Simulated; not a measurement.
# Al4P4Re, r2SCAN50: a self-consistent calculation at fixed positions

Program: an electronic-structure code (development build), plane waves with its own PAW datasets. The cell is a crystal's, with a point defect. It was generated, and needn't be a real material.

## Input

Lengths are in Å, energies in eV and positions fractional. Keys for the starting density, mixing and convergence are left out.

```yaml
crystal:
  lattice:
    - [-2.845992, 2.859387, 5.811295]
    - [2.855758, -2.899029, 5.835999]
    - [2.851262, 2.879595, -0.007469]
  atoms:
    - { symbol: Al, position: [0.001326, 0.00514, 0.971414] }
    - { symbol: Al, position: [0.991422, 0.504053, 0.49678] }
    - { symbol: Al, position: [0.51282, 0.001447, 0.475229] }
    - { symbol: Al, position: [0.50608, 0.50713, 0.968249] }
    - { symbol: P, position: [0.108964, 0.142776, 0.487828] }
    - { symbol: P, position: [0.128705, 0.62061, 0.971631] }
    - { symbol: P, position: [0.625315, 0.132268, 0.012867] }
    - { symbol: P, position: [0.635452, 0.621987, 0.486091] }
    - { symbol: Re, position: [0.226886, 0.274316, 0.057896] }
kpoints:
  mp_grid: { grid: [2, 2, 3], shift: [0, 0, 0] }
magnetization:
  spin_polarized: false
scf:
  occupations: { method: fermi_dirac }
hamiltonian:
  pseudopotentials: { kind: paw }
  xc: r2scan50
basis:
  ecutwfc: 500
```

## Result

The hybrid ran on the mesh above. Its free energy and density were then corrected to a 3×3×5 mesh, by adding the change that an r2SCAN run showed between the two meshes.

- Free energy: -16067.8791 eV per cell, -1785.3199 eV per atom (its zero depends on the PAW datasets)
- Valence electrons: 47
- k-points at the start of the run: 8
- Spin: not polarised

Electrons near each atom are the smooth valence density's integral over a sphere (radii in Å: Al 1.40, P 1.39, Re 1.40). The spheres may overlap, only waves up to 11 Å⁻¹ are summed, and the values aren't ionic charges.

| Atom | Electrons |
|---|---|
| Al 1 | 1.92 |
| Al 2 | 2.28 |
| Al 3 | 1.98 |
| Al 4 | 1.98 |
| P 5 | 4.87 |
| P 6 | 4.78 |
| P 7 | 4.64 |
| P 8 | 4.60 |
| Re 9 | 13.88 |

Long-wave Fourier components of the smooth valence density, as its integral over the cell times exp(-iG·r), in electrons:

| h k l | d, Å | Re | Im |
|---|---|---|---|
| 0 1 0 | 6.671 | -2.69 | -13.5 |
| 1 0 0 | 6.633 | 2.36 | -12.2 |
| 1 1 0 | 5.824 | -12.8 | -0.01 |
| 0 0 1 | 4.052 | 9.85 | -3.82 |
| 1 -1 0 | 4.052 | 9.97 | 3.65 |
| 1 2 0 | 3.510 | 1.56 | 9.66 |
| 2 1 0 | 3.493 | -1.13 | 9.07 |
| 0 1 -1 | 3.479 | 2.76 | -8.81 |
| 1 0 1 | 3.467 | -1.86 | -9.12 |
| 1 0 -1 | 3.449 | 3.86 | -9.11 |
| 0 1 1 | 3.448 | -4.93 | -8.67 |
| 0 2 0 | 3.335 | -6.67 | -6.18 |
| 1 1 -1 | 3.332 | -5.27 | 4.83 |
| 1 1 1 | 3.321 | -6.28 | 12.1 |

This state isn't known to be the ground state.
